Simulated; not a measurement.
# Tm2Pd4Si4, r2SCAN: a self-consistent calculation at fixed positions

Program: an electronic-structure code (development build), plane waves with its own PAW datasets. The cell is a slab in vacuum. It was generated, and needn't be a real material.

## Input

Lengths are in Å, energies in eV and positions fractional. Keys for the starting density, mixing and convergence are left out.

```yaml
crystal:
  lattice:
    - [4.08736, 0.0, 0.0]
    - [2.03205, -5.351482, 0.0]
    - [0.0, 0.0, 18.280307]
  atoms:
    - { symbol: Tm, position: [0.046574, 0.001189, 0.024161] }
    - { symbol: Tm, position: [0.892111, 0.293325, 0.243242] }
    - { symbol: Pd, position: [0.672794, 0.700316, 0.078545] }
    - { symbol: Pd, position: [0.61713, 0.871926, 0.286561] }
    - { symbol: Pd, position: [0.12699, 0.725043, 0.187565] }
    - { symbol: Pd, position: [0.955225, 0.03459, 0.389616] }
    - { symbol: Si, position: [0.293349, 0.397112, 0.10511] }
    - { symbol: Si, position: [0.160527, 0.686895, 0.320049] }
    - { symbol: Si, position: [0.44991, 0.983458, 0.161323] }
    - { symbol: Si, position: [0.324794, 0.332506, 0.349415] }
kpoints:
  mp_grid: { grid: [5, 4, 1], shift: [0.0, 0.0, 0.0] }
magnetization:
  spin_polarized: false
scf:
  occupations: { method: fermi_dirac }
  lower_state_search: standard
hamiltonian:
  pseudopotentials: { kind: paw }
  xc: r2scan
basis:
  ecutwfc: 500
```

## Result

- Free energy: -56344.5953 eV per cell, -5634.4595 eV per atom (its zero depends on the PAW datasets)
- Valence electrons: 134
- Spin: not polarised

Electrons near each atom are the smooth valence density's integral over a sphere (radii in Å: Tm 1.40, Pd 1.40, Si 1.40). The spheres may overlap, only waves up to 11 Å⁻¹ are summed, and the values aren't ionic charges.

| Atom | Electrons |
|---|---|
| Tm 1 | 20.84 |
| Tm 2 | 20.93 |
| Pd 3 | 17.59 |
| Pd 4 | 17.69 |
| Pd 5 | 17.68 |
| Pd 6 | 17.32 |
| Si 7 | 3.39 |
| Si 8 | 4.33 |
| Si 9 | 3.96 |
| Si 10 | 3.62 |

Long-wave Fourier components of the smooth valence density, as its integral over the cell times exp(-iG·r), in electrons:

| h k l | d, Å | Re | Im |
|---|---|---|---|
| 0 0 1 | 18.280 | 29.3 | -92.0 |
| 0 0 2 | 9.140 | -19.8 | -10.9 |
| 0 0 3 | 6.093 | 22.1 | -3.54 |
| 0 1 0 | 5.351 | 31.1 | 17.6 |
| 0 1 1 | 5.136 | 11.3 | 4.81 |
| 0 1 -1 | 5.136 | -9.19 | 29.2 |
| 0 1 2 | 4.618 | 33.1 | 20.9 |
| 0 1 -2 | 4.618 | -2.86 | -12.3 |
| 0 0 4 | 4.570 | 18.0 | -16.2 |
| 0 1 3 | 4.021 | 41.1 | -16.8 |
| 0 1 -3 | 4.021 | 15.4 | 8.54 |
| 1 0 0 | 3.821 | 34.7 | 15.7 |
| 1 1 0 | 3.816 | 20.0 | -16.4 |
| 1 0 1 | 3.740 | 20.3 | -21.8 |

This state isn't known to be the ground state.
